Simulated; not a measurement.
# Rh2Si2, r2SCAN: a self-consistent calculation at fixed positions

Program: an electronic-structure code (development build), plane waves with its own PAW datasets. The cell is a known structure type with other elements put in, then strained and with its atoms displaced. It was generated, and needn't be a real material.

## Input

Lengths are in Å, energies in eV and positions fractional. Keys for the starting density, mixing and convergence are left out.

```yaml
crystal:
  lattice:
    - [1.911914, 3.391396, 0.001161]
    - [-1.842229, 3.351164, 0.014854]
    - [-0.016547, 0.011174, 4.582624]
  atoms:
    - { symbol: Rh, position: [0.253106, 0.31741, 0.257382] }
    - { symbol: Rh, position: [0.684995, 0.615725, 0.764955] }
    - { symbol: Si, position: [0.990771, 0.044822, 0.043194] }
    - { symbol: Si, position: [0.979998, 0.030831, 0.499776] }
kpoints:
  mp_grid: { grid: [5, 6, 4], shift: [0.5, 0.5, 0.0] }
magnetization:
  spin_polarized: false
scf:
  occupations: { method: fermi_dirac, width: 0.0108 }
  lower_state_search: "off"
hamiltonian:
  pseudopotentials: { kind: paw }
  xc: r2scan
basis:
  ecutwfc: 500
```

## Result

- Free energy: -14108.6801 eV per cell, -3527.1700 eV per atom (its zero depends on the PAW datasets)
- Energy extrapolated to zero smearing: -14108.6794 eV per cell
- Valence electrons: 42
- k-points at the start of the run: 60
- Spin: not polarised

Electrons near each atom are the smooth valence density's integral over a sphere (radii in Å: Rh 1.40, Si 1.40). The spheres may overlap, only waves up to 11 Å⁻¹ are summed, and the values aren't ionic charges.

| Atom | Electrons |
|---|---|
| Rh 1 | 16.76 |
| Rh 2 | 16.52 |
| Si 3 | 4.59 |
| Si 4 | 4.30 |

Long-wave Fourier components of the smooth valence density, as the integral over the cell of the density times exp(-iG·r), in electrons:

| h k l | d, Å | Re | Im |
|---|---|---|---|
| 0 0 1 | 4.582 | 0.57 | -0.70 |
| 1 1 0 | 3.371 | -11.5 | -6.66 |
| 1 0 0 | 3.309 | -2.00 | -0.70 |
| 0 1 0 | 3.250 | -10.7 | -3.57 |
| 1 1 1 | 2.722 | 13.4 | 4.46 |
| 1 1 -1 | 2.709 | -13.2 | -6.80 |
| 1 0 -1 | 2.688 | 18.2 | 5.15 |
| 1 0 1 | 2.678 | -18.8 | -2.69 |
| 0 1 1 | 2.662 | -15.7 | -2.60 |
| 0 1 -1 | 2.640 | 14.5 | 4.44 |
| 0 0 2 | 2.291 | -15.6 | 2.12 |
| 2 1 0 | 1.946 | 9.16 | 6.25 |
| 1 2 0 | 1.910 | 9.85 | 7.09 |
| 1 1 2 | 1.899 | 8.02 | 2.23 |

This state isn't known to be the ground state.
